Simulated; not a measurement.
# CaF6Ti, PBE: a self-consistent calculation at fixed positions

Program: an electronic-structure code (development build), plane waves with its own PAW datasets. The cell is strained, with displaced atoms. It was generated, and needn't be a real material.

## Input

Lengths are in Å, energies in eV and positions fractional. Keys for the starting density, mixing and convergence are left out.

```yaml
crystal:
  lattice:
    - [2.870432, 1.636138, 4.696863]
    - [-3.192408, 1.655228, 4.887283]
    - [-3.014887, -4.851979, 0.068505]
  atoms:
    - { symbol: Ca, position: [0.000854, 0.489827, 0.510573] }
    - { symbol: F, position: [0.490478, 0.705855, 0.209486] }
    - { symbol: F, position: [0.896171, 0.285805, 0.677012] }
    - { symbol: F, position: [0.939303, 0.240229, 0.214911] }
    - { symbol: F, position: [0.496778, 0.267949, 0.758558] }
    - { symbol: F, position: [0.031925, 0.771805, 0.7313] }
    - { symbol: F, position: [0.022022, 0.775733, 0.236786] }
    - { symbol: Ti, position: [0.997622, 0.000744, 0.997824] }
kpoints:
  mp_grid: { grid: [5, 4, 4], shift: [0.0, 0.5, 0.0] }
magnetization:
  spin_polarized: false
scf:
  occupations: { method: fermi_dirac }
  lower_state_search: "off"
hamiltonian:
  pseudopotentials: { kind: paw }
  xc: pbe
basis:
  ecutwfc: 420
```

## Result

- Free energy: -9176.9164 eV per cell, -1147.1146 eV per atom (its zero depends on the PAW datasets)
- Energy extrapolated to zero smearing: -9176.9164 eV per cell
- Valence electrons: 64
- k-points at the start of the run: 40
- Spin: not polarised

Electrons near each atom are the smooth valence density's integral over a sphere (radii in Å: Ca 1.40, F 0.96, Ti 1.40). The spheres may overlap, only waves up to 11 Å⁻¹ are summed, and the values aren't ionic charges.

| Atom | Electrons |
|---|---|
| Ca 1 | 8.97 |
| F 2 | 6.70 |
| F 3 | 6.72 |
| F 4 | 6.67 |
| F 5 | 6.72 |
| F 6 | 6.67 |
| F 7 | 6.72 |
| Ti 8 | 11.32 |

Long-wave Fourier components of the smooth valence density, as its integral over the cell times exp(-iG·r), in electrons:

| h k l | d, Å | Re | Im |
|---|---|---|---|
| 0 1 0 | 4.944 | -0.01 | -0.73 |
| 1 1 0 | 4.776 | 13.9 | 0.53 |
| 1 0 -1 | 4.753 | -0.55 | -0.23 |
| 0 0 1 | 4.589 | 1.88 | 0.40 |
| 0 1 1 | 4.267 | 27.3 | 1.55 |
| 1 0 0 | 4.069 | 25.8 | 3.62 |
| 1 1 -1 | 4.042 | 27.3 | 2.26 |
| 1 2 0 | 3.027 | 2.60 | 4.02 |
| 1 -1 -1 | 3.027 | 1.93 | 3.91 |
| 2 1 -1 | 2.871 | 1.26 | -0.62 |
| 1 1 1 | 2.869 | 1.72 | -1.22 |
| 0 1 -1 | 2.864 | 2.58 | 3.33 |
| 1 0 -2 | 2.850 | 1.88 | 4.61 |
| 0 2 1 | 2.634 | -5.07 | -2.08 |

This state isn't known to be the ground state.
